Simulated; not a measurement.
# CoWO6Sr2, PBEsol: a self-consistent calculation at fixed positions

Program: an electronic-structure code (development build), plane waves with its own PAW datasets. The cell is a known structure type with other elements put in, at an estimated volume. It was generated, and needn't be a real material.

## Input

Lengths are in Å, energies in eV and positions fractional. Keys for the starting density, mixing and convergence are left out.

```yaml
crystal:
  lattice:
    - [0.0, 3.956131, 3.956131]
    - [3.956131, 0.0, 3.956131]
    - [3.956131, 3.956131, 0.0]
  atoms:
    - { symbol: Co, position: [0.5, 0.5, 0.5] }
    - { symbol: W, position: [0.0, 0.0, 0.0] }
    - { symbol: O, position: [0.725, 0.275, 0.275] }
    - { symbol: O, position: [0.275, 0.725, 0.275] }
    - { symbol: O, position: [0.275, 0.725, 0.725] }
    - { symbol: O, position: [0.725, 0.275, 0.725] }
    - { symbol: O, position: [0.275, 0.275, 0.725] }
    - { symbol: O, position: [0.725, 0.725, 0.275] }
    - { symbol: Sr, position: [0.25, 0.25, 0.25] }
    - { symbol: Sr, position: [0.75, 0.75, 0.75] }
kpoints:
  mp_grid: { grid: [4, 4, 4], shift: [0.0, 0.0, 0.0] }
magnetization:
  spin_polarized: true
  magnetic_field: -143.6
scf:
  occupations: { method: fermi_dirac, width: 0.1271 }
hamiltonian:
  pseudopotentials: { kind: paw }
  xc: pbesol
basis:
  ecutwfc: 420
```

## Result

- Free energy: -25702.9944 eV per cell, -2570.2994 eV per atom (its zero depends on the PAW datasets)
- Energy extrapolated to zero smearing: -25702.8650 eV per cell
- Valence electrons: 87
- k-points at the start of the run: 8
- Spin: collinear
- Total spin moment of the cell: about -0.6 μB

Electrons near each atom are the smooth valence density's integral over a sphere (radii in Å: Co 1.39, W 1.40, O 0.95, Sr 1.40). The spheres may overlap, only waves up to 11 Å⁻¹ are summed, and the values aren't ionic charges. The spin moments are the program's own, from other spheres that don't overlap.

| Atom | Electrons | Spin moment, μB |
|---|---|---|
| Co 1 | 19.42 | -0.02 |
| W 2 | 12.15 | -0.31 |
| O 3 | 5.66 | -0.01 |
| O 4 | 5.66 | -0.01 |
| O 5 | 5.66 | -0.01 |
| O 6 | 5.66 | -0.01 |
| O 7 | 5.66 | -0.01 |
| O 8 | 5.66 | -0.01 |
| Sr 9 | 8.03 | 0.00 |
| Sr 10 | 8.03 | 0.00 |

Long-wave Fourier components of the smooth valence density, as its integral over the cell times exp(-iG·r), in electrons:

| h k l | d, Å | Re | Im |
|---|---|---|---|
| 0 0 1 | 4.568 | -9.45 | 0.00 |
| 0 1 0 | 4.568 | -9.45 | 0.00 |
| 1 0 0 | 4.568 | -9.45 | 0.00 |
| 1 1 1 | 4.568 | -9.45 | 0.00 |
| 0 1 1 | 3.956 | 21.6 | 0.00 |
| 1 0 1 | 3.956 | 21.6 | 0.00 |
| 1 1 0 | 3.956 | 21.6 | 0.00 |
| 0 1 -1 | 2.797 | 19.3 | 0.00 |
| 1 0 -1 | 2.797 | 19.3 | 0.00 |
| 1 1 2 | 2.797 | 19.3 | 0.00 |
| 1 2 1 | 2.797 | 19.3 | 0.00 |
| 1 -1 0 | 2.797 | 19.3 | 0.00 |
| 2 1 1 | 2.797 | 19.3 | 0.00 |
| 0 1 2 | 2.386 | -4.51 | 0.00 |

This state isn't known to be the ground state.
